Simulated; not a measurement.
# B6Bi2O12, r2SCAN: a self-consistent calculation at fixed positions

Program: an electronic-structure code (development build), plane waves with its own PAW datasets. The cell is strained, with displaced atoms. It was generated, and needn't be a real material.

## Input

Lengths are in Å, energies in eV and positions fractional. Keys for the starting density, mixing and convergence are left out.

```yaml
crystal:
  lattice:
    - [1.846222, 2.508038, 6.292482]
    - [3.627842, -2.523411, 0.009017]
    - [1.850621, 5.160536, -6.367008]
  atoms:
    - { symbol: B, position: [0.103612, 0.903631, 0.603224] }
    - { symbol: B, position: [0.600325, 0.404534, 0.101748] }
    - { symbol: B, position: [0.995942, 0.501448, 0.311221] }
    - { symbol: B, position: [0.50443, 0.998447, 0.809242] }
    - { symbol: B, position: [0.05296, 0.448524, 0.738783] }
    - { symbol: B, position: [0.553014, 0.943709, 0.25138] }
    - { symbol: Bi, position: [0.000428, 0.007841, 0.996983] }
    - { symbol: Bi, position: [0.502714, 0.494479, 0.50471] }
    - { symbol: O, position: [0.474219, 0.245746, 0.918852] }
    - { symbol: O, position: [0.971036, 0.731056, 0.422268] }
    - { symbol: O, position: [0.070005, 0.227463, 0.623096] }
    - { symbol: O, position: [0.5595, 0.732589, 0.124539] }
    - { symbol: O, position: [0.18856, 0.408952, 0.312046] }
    - { symbol: O, position: [0.683707, 0.898246, 0.81082] }
    - { symbol: O, position: [0.018759, 0.40186, 0.897551] }
    - { symbol: O, position: [0.525209, 0.895983, 0.39449] }
    - { symbol: O, position: [0.054408, 0.75329, 0.73936] }
    - { symbol: O, position: [0.565768, 0.269049, 0.248839] }
    - { symbol: O, position: [0.333399, 0.858331, 0.647487] }
    - { symbol: O, position: [0.828896, 0.3436, 0.148083] }
kpoints:
  mp_grid: { grid: [3, 4, 3], shift: [0.0, 0.5, 0.0] }
magnetization:
  spin_polarized: false
scf:
  occupations: { method: fermi_dirac }
  lower_state_search: "off"
hamiltonian:
  pseudopotentials: { kind: paw }
  xc: r2scan
basis:
  ecutwfc: 500
```

## Result

- Free energy: -32598.0817 eV per cell, -1629.9041 eV per atom (its zero depends on the PAW datasets)
- Energy extrapolated to zero smearing: -32598.0817 eV per cell
- Valence electrons: 120
- k-points at the start of the run: 18
- Spin: not polarised

Electrons near each atom are the smooth valence density's integral over a sphere (radii in Å: B 1.15, Bi 1.40, O 0.95). The spheres may overlap, only waves up to 11 Å⁻¹ are summed, and the values aren't ionic charges.

| Atom | Electrons |
|---|---|
| B 1 | 4.56 |
| B 2 | 4.52 |
| B 3 | 5.10 |
| B 4 | 5.25 |
| B 5 | 5.36 |
| B 6 | 5.49 |
| Bi 7 | 12.66 |
| Bi 8 | 12.59 |
| O 9 | 6.00 |
| O 10 | 6.04 |
| O 11 | 6.10 |
| O 12 | 6.07 |
| O 13 | 5.87 |
| O 14 | 5.95 |
| O 15 | 5.82 |
| O 16 | 5.92 |
| O 17 | 6.01 |
| O 18 | 5.93 |
| O 19 | 5.95 |
| O 20 | 5.94 |

Long-wave Fourier components of the smooth valence density, as the integral over the cell of the density times exp(-iG·r), in electrons:

| h k l | d, Å | Re | Im |
|---|---|---|---|
| 0 0 1 | 7.566 | -0.60 | 0.58 |
| 1 0 0 | 6.417 | -0.36 | 0.65 |
| 1 0 -1 | 6.319 | 2.37 | -0.68 |
| 0 1 0 | 4.346 | -0.81 | -0.59 |
| 1 0 1 | 4.136 | 19.3 | 22.3 |
| 0 1 -1 | 4.103 | 18.3 | -22.6 |
| 1 0 -2 | 4.057 | 1.37 | -0.48 |
| 0 0 2 | 3.783 | 2.65 | 3.70 |
| 1 1 -1 | 3.743 | 0.98 | -0.06 |
| 1 -1 0 | 3.705 | 2.25 | 3.82 |
| 2 0 -1 | 3.509 | 0.35 | -0.27 |
| 0 1 1 | 3.504 | 4.06 | -0.23 |
| 1 1 0 | 3.500 | 1.16 | 0.15 |
| 1 -1 -1 | 3.437 | -0.64 | 0.49 |

This state isn't known to be the ground state.
